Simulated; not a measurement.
# F4Os2, r2SCAN with spin-orbit coupling: a self-consistent calculation at fixed positions

Program: an electronic-structure code (development build), plane waves with its own PAW datasets. The cell is a known structure type with other elements put in, at an estimated volume. It was generated, and needn't be a real material.

## Input

Lengths are in Å, energies in eV and positions fractional. Keys for the starting density, mixing and convergence are left out.

```yaml
crystal:
  lattice:
    - [0.0, 2.728725, 0.0]
    - [3.693313, -1.364363, 0.0]
    - [-0.552679, 1.364363, -5.557831]
  atoms:
    - { symbol: F, position: [0.6017, 0.8029, 0.5995] }
    - { symbol: F, position: [0.3983, 0.1971, 0.4005] }
    - { symbol: F, position: [0.1437, 0.2586, 0.9712] }
    - { symbol: F, position: [0.8563, 0.7414, 0.0288] }
    - { symbol: Os, position: [0.8426, 0.3894, 0.7042] }
    - { symbol: Os, position: [0.1574, 0.6106, 0.2958] }
kpoints:
  mp_grid: { grid: [7, 5, 3], shift: [0.0, 0.0, 0.5] }
magnetization:
  noncollinear: true
  spin_orbit: true
scf:
  occupations: { method: fermi_dirac }
hamiltonian:
  pseudopotentials: { kind: paw_fr }
  xc: r2scan
basis:
  ecutwfc: 500
```

## Result

- Free energy: -25970.4550 eV per cell, -4328.4092 eV per atom (its zero depends on the PAW datasets)
- Energy extrapolated to zero smearing: -25970.3693 eV per cell
- Valence electrons: 60
- k-points at the start of the run: 53
- Spin: spinor wavefunctions, with every site's spin moment under 0.01 μB

Electrons near each atom are the smooth valence density's integral over a sphere (radii in Å: F 0.96, Os 1.40). The spheres may overlap, only waves up to 11 Å⁻¹ are summed, and the values aren't ionic charges.

| Atom | Electrons |
|---|---|
| F 1 | 6.86 |
| F 2 | 6.86 |
| F 3 | 6.83 |
| F 4 | 6.83 |
| Os 5 | 15.08 |
| Os 6 | 15.08 |

Long-wave Fourier components of the smooth valence density, as its integral over the cell times exp(-iG·r), in electrons:

| h k l | d, Å | Re | Im |
|---|---|---|---|
| 0 0 1 | 5.558 | -5.29 | 0.00 |
| 0 1 0 | 3.675 | -13.3 | 0.00 |
| 0 1 -1 | 3.215 | -6.98 | 0.00 |
| 0 1 1 | 2.935 | 7.56 | 0.00 |
| 0 0 2 | 2.779 | -1.16 | 0.00 |
| 1 0 0 | 2.512 | 6.44 | 0.00 |
| 1 -1 1 | 2.512 | 6.44 | 0.00 |
| 1 -1 0 | 2.474 | -3.80 | 0.00 |
| 1 0 1 | 2.474 | -3.80 | 0.00 |
| 0 1 -2 | 2.330 | 2.49 | 0.00 |
| 1 -1 2 | 2.140 | 19.9 | 0.00 |
| 1 0 -1 | 2.140 | 19.9 | 0.00 |
| 0 1 2 | 2.118 | 14.3 | 0.00 |
| 1 0 2 | 2.072 | 9.74 | 0.00 |

A later search on this cell and these settings reached a state 75 meV per atom lower, so the state above isn't the ground state.
